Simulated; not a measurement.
# Sr2NBr, r2SCAN: a self-consistent calculation at fixed positions

Program: an electronic-structure code (development build), plane waves with its own PAW datasets. The cell is strained, with displaced atoms. It was generated, and needn't be a real material.

## Input

Lengths are in Å, energies in eV and positions fractional. Keys for the starting density, mixing and convergence are left out.

```yaml
crystal:
  lattice:
    - [3.9537, 0.027706, 0.031817]
    - [-1.952856, 3.345339, 0.012573]
    - [0.042902, -2.178579, 6.849837]
  atoms:
    - { symbol: Sr, position: [0.265988, 0.412314, 0.691795] }
    - { symbol: Sr, position: [0.756323, 0.512579, 0.309639] }
    - { symbol: "N", position: [0.479417, 0.034367, 0.515401] }
    - { symbol: Br, position: [0.90288, 0.954925, 0.029801] }
kpoints:
  mp_grid: { grid: [5, 6, 3], shift: [0.0, 0.0, 0.0] }
magnetization:
  spin_polarized: false
scf:
  occupations: { method: fermi_dirac, width: 0.0328 }
  lower_state_search: "off"
hamiltonian:
  pseudopotentials: { kind: paw }
  xc: r2scan
basis:
  ecutwfc: 500
```

## Result

- Free energy: -10293.0564 eV per cell, -2573.2641 eV per atom (its zero depends on the PAW datasets)
- Energy extrapolated to zero smearing: -10293.0564 eV per cell
- Valence electrons: 32
- k-points at the start of the run: 46
- Spin: not polarised

Electrons near each atom are the smooth valence density's integral over a sphere (radii in Å: Sr 1.40, N 1.02, Br 1.40). The spheres may overlap, only waves up to 11 Å⁻¹ are summed, and the values aren't ionic charges.

| Atom | Electrons |
|---|---|
| Sr 1 | 8.29 |
| Sr 2 | 8.18 |
| N 3 | 4.78 |
| Br 4 | 6.26 |

Long-wave Fourier components of the smooth valence density, as the integral over the cell of the density times exp(-iG·r), in electrons:

| h k l | d, Å | Re | Im |
|---|---|---|---|
| 0 0 1 | 6.867 | -5.13 | -0.59 |
| 0 0 2 | 3.434 | -0.70 | -2.04 |
| 1 0 0 | 3.394 | -1.39 | 1.54 |
| 1 -1 0 | 3.338 | 2.88 | -1.28 |
| 0 1 -1 | 3.306 | -0.33 | 2.21 |
| 1 0 -1 | 3.230 | -3.33 | 3.85 |
| 1 -1 1 | 3.222 | -2.68 | 4.47 |
| 0 1 0 | 3.209 | -2.47 | -2.12 |
| 1 0 1 | 2.884 | 14.4 | 0.63 |
| 1 -1 -1 | 2.822 | 11.6 | 0.88 |
| 0 1 -2 | 2.791 | 13.0 | 3.33 |
| 0 1 1 | 2.626 | 4.04 | 2.25 |
| 1 -1 2 | 2.623 | 1.97 | -1.51 |
| 1 0 -2 | 2.606 | 3.63 | 0.53 |

This state isn't known to be the ground state.
